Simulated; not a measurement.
# GeF4I, PBE: a self-consistent calculation at fixed positions

Program: an electronic-structure code (development build), plane waves with its own PAW datasets. The system is an isolated atom, molecule or cluster in a periodic box.

## Input

Lengths are in Å, energies in eV and positions fractional. Keys for the starting density, mixing and convergence are left out.

```yaml
crystal:
  lattice:
    - [10.444987, 0.0, 0.0]
    - [0.0, 10.555019, 0.0]
    - [0.0, 0.0, 11.032823]
  atoms:
    - { symbol: Ge, position: [0.531129451, 0.476367544, 0.476112415] }
    - { symbol: F, position: [0.596621536, 0.360042142, 0.573225209] }
    - { symbol: F, position: [0.363834987, 0.490377793, 0.447633999] }
    - { symbol: F, position: [0.636165013, 0.584985368, 0.396486401] }
    - { symbol: F, position: [0.538524175, 0.376200693, 0.344449608] }
    - { symbol: I, position: [0.515867862, 0.639957858, 0.655550392] }
kpoints:
  mp_grid: { grid: [1, 1, 1], shift: [0.0, 0.0, 0.0] }
magnetization:
  spin_polarized: true
scf:
  occupations: { method: cold, width: 0.0828 }
hamiltonian:
  pseudopotentials: { kind: paw }
  xc: pbe
basis:
  ecutwfc: 420
```

## Result

- Free energy: -15039.7668 eV per cell, -2506.6278 eV per atom (its zero depends on the PAW datasets)
- Energy extrapolated to zero smearing: -15039.7601 eV per cell
- Valence electrons: 59
- k-points at the start of the run: 1
- Spin: collinear
- Total spin moment of the cell: about 1.0 μB

Electrons near each atom are the smooth valence density's integral over a sphere (radii in Å: Ge 1.40, F 0.96, I 1.40). The spheres may overlap, only waves up to 11 Å⁻¹ are summed, and the values aren't ionic charges. The spin moments are the program's own, from other spheres that don't overlap.

| Atom | Electrons | Spin moment, μB |
|---|---|---|
| Ge 1 | 14.46 | 0.00 |
| F 2 | 6.69 | 0.01 |
| F 3 | 6.67 | 0.04 |
| F 4 | 6.65 | 0.06 |
| F 5 | 6.68 | 0.07 |
| I 6 | 14.92 | 0.41 |

Long-wave Fourier components of the smooth valence density, as its integral over the cell times exp(-iG·r), in electrons:

| h k l | d, Å | Re | Im |
|---|---|---|---|
| 0 0 1 | 11.033 | -44.3 | 1.99 |
| 0 1 0 | 10.555 | -45.5 | 3.11 |
| 1 0 0 | 10.445 | -50.3 | 9.81 |
| 0 1 1 | 7.627 | 25.9 | 2.02 |
| 0 1 -1 | 7.627 | 45.2 | -1.42 |
| 1 0 1 | 7.585 | 37.5 | -10.4 |
| 1 0 -1 | 7.585 | 37.1 | -3.41 |
| 1 1 0 | 7.424 | 38.9 | -9.11 |
| 1 -1 0 | 7.424 | 38.0 | -3.54 |
| 1 1 1 | 6.160 | -20.6 | 4.96 |
| 1 1 -1 | 6.160 | -40.1 | 3.03 |
| 1 -1 1 | 6.160 | -39.6 | 3.44 |
| 1 -1 -1 | 6.160 | -18.4 | 5.81 |
| 0 0 2 | 5.516 | 14.5 | 1.69 |

This state isn't known to be the ground state.
